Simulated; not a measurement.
# Ta, PBE: a self-consistent calculation at fixed positions

Program: an electronic-structure code (development build), plane waves with its own PAW datasets. The system is an isolated atom, molecule or cluster in a periodic box.

## Input

Lengths are in Å, energies in eV and positions fractional. Keys for the starting density, mixing and convergence are left out.

```yaml
crystal:
  lattice:
    - [8.53302, 0.0, 0.0]
    - [0.0, 8.58338, 0.0]
    - [0.0, 0.0, 10.418396]
  atoms:
    - { symbol: Ta, position: [0.210121, 0.137819, 0.415925] }
kpoints:
  mp_grid: { grid: [1, 1, 1], shift: [0.0, 0.0, 0.0] }
magnetization:
  spin_polarized: false
scf:
  occupations: { method: fermi_dirac }
  lower_state_search: "off"
hamiltonian:
  pseudopotentials: { kind: paw }
  xc: pbe
basis:
  ecutwfc: 420
```

## Result

- Free energy: -9923.1475 eV per cell, -9923.1475 eV per atom (its zero depends on the PAW datasets)
- Energy extrapolated to zero smearing: -9922.8424 eV per cell
- Valence electrons: 13
- k-points at the start of the run: 1
- Spin: not polarised

Electrons near each atom are the smooth valence density's integral over a sphere (radii in Å: Ta 1.40). The spheres may overlap, only waves up to 11 Å⁻¹ are summed, and the values aren't ionic charges.

| Atom | Electrons |
|---|---|
| Ta 1 | 10.69 |

Long-wave Fourier components of the smooth valence density, as its integral over the cell times exp(-iG·r), in electrons:

| h k l | d, Å | Re | Im |
|---|---|---|---|
| 0 0 1 | 10.418 | -10.4 | -6.08 |
| 0 1 0 | 8.583 | 7.56 | -8.89 |
| 1 0 0 | 8.533 | 2.89 | -11.3 |
| 0 1 1 | 6.625 | -10.3 | 3.61 |
| 0 1 -1 | 6.625 | -1.92 | 10.7 |
| 1 0 1 | 6.601 | -7.65 | 7.76 |
| 1 0 -1 | 6.601 | 2.99 | 10.5 |
| 1 1 0 | 6.051 | -6.10 | -8.62 |
| 1 -1 0 | 6.051 | 9.49 | -4.64 |
| 1 1 1 | 5.233 | 0.86 | 9.89 |
| 1 1 -1 | 5.233 | 9.03 | 4.11 |
| 1 -1 1 | 5.233 | -9.90 | -0.73 |
| 1 -1 -1 | 5.233 | -5.51 | 8.26 |
| 0 0 2 | 5.209 | 4.88 | 8.64 |

This state isn't known to be the ground state.
